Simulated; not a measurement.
# O4Yb2H2, PBE: a self-consistent calculation at fixed positions

Program: an electronic-structure code (development build), plane waves with its own PAW datasets. The cell is strained, with displaced atoms. It was generated, and needn't be a real material.

## Input

Lengths are in Å, energies in eV and positions fractional. Keys for the starting density, mixing and convergence are left out.

```yaml
crystal:
  lattice:
    - [5.784288, 0.166785, 0.049177]
    - [0.101719, 3.581792, 0.062687]
    - [-1.35693, 0.030467, 3.920267]
  atoms:
    - { symbol: O, position: [0.570254, 0.742135, 0.764645] }
    - { symbol: O, position: [0.435494, 0.254683, 0.232044] }
    - { symbol: Yb, position: [0.196504, 0.753168, 0.348947] }
    - { symbol: Yb, position: [0.803991, 0.236256, 0.674183] }
    - { symbol: O, position: [0.05668, 0.749302, 0.773904] }
    - { symbol: O, position: [0.929926, 0.251449, 0.214225] }
    - { symbol: H, position: [0.585468, 0.76517, 0.978452] }
    - { symbol: H, position: [0.416403, 0.258939, 0.0196] }
kpoints:
  mp_grid: { grid: [4, 5, 5], shift: [0.0, 0.0, 0.0] }
magnetization:
  spin_polarized: false
scf:
  occupations: { method: fermi_dirac }
  lower_state_search: "off"
hamiltonian:
  pseudopotentials: { kind: paw }
  xc: pbe
basis:
  ecutwfc: 420
```

## Result

- Free energy: -29898.3594 eV per cell, -3737.2949 eV per atom (its zero depends on the PAW datasets)
- Energy extrapolated to zero smearing: -29898.1254 eV per cell
- Valence electrons: 74
- k-points at the start of the run: 51
- Spin: not polarised

Electrons near each atom are the smooth valence density's integral over a sphere (radii in Å: O 0.95, Yb 1.40, H 0.66). The spheres may overlap, only waves up to 11 Å⁻¹ are summed, and the values aren't ionic charges.

| Atom | Electrons |
|---|---|
| O 1 | 6.00 |
| O 2 | 6.00 |
| Yb 3 | 22.19 |
| Yb 4 | 22.27 |
| O 5 | 5.73 |
| O 6 | 5.72 |
| H 7 | 1.36 |
| H 8 | 1.42 |

Long-wave Fourier components of the smooth valence density, as the integral over the cell of the density times exp(-iG·r), in electrons:

| h k l | d, Å | Re | Im |
|---|---|---|---|
| 1 0 0 | 5.473 | 12.6 | 0.61 |
| 0 0 1 | 3.930 | -15.1 | 1.48 |
| 1 0 -1 | 3.825 | 23.4 | 1.55 |
| 0 1 0 | 3.576 | 1.47 | 0.07 |
| 1 1 0 | 3.087 | 31.5 | 1.23 |
| 1 -1 0 | 2.908 | -28.8 | 0.79 |
| 1 0 1 | 2.796 | -31.1 | 2.69 |
| 2 0 0 | 2.737 | -12.0 | 0.37 |
| 0 1 1 | 2.692 | 8.16 | -1.46 |
| 2 0 -1 | 2.685 | 18.4 | 2.03 |
| 1 1 -1 | 2.628 | -22.7 | -2.11 |
| 0 1 -1 | 2.600 | -9.64 | -3.12 |
| 1 -1 -1 | 2.597 | 24.4 | 0.59 |
| 1 1 1 | 2.268 | -6.89 | -0.14 |

This state isn't known to be the ground state.
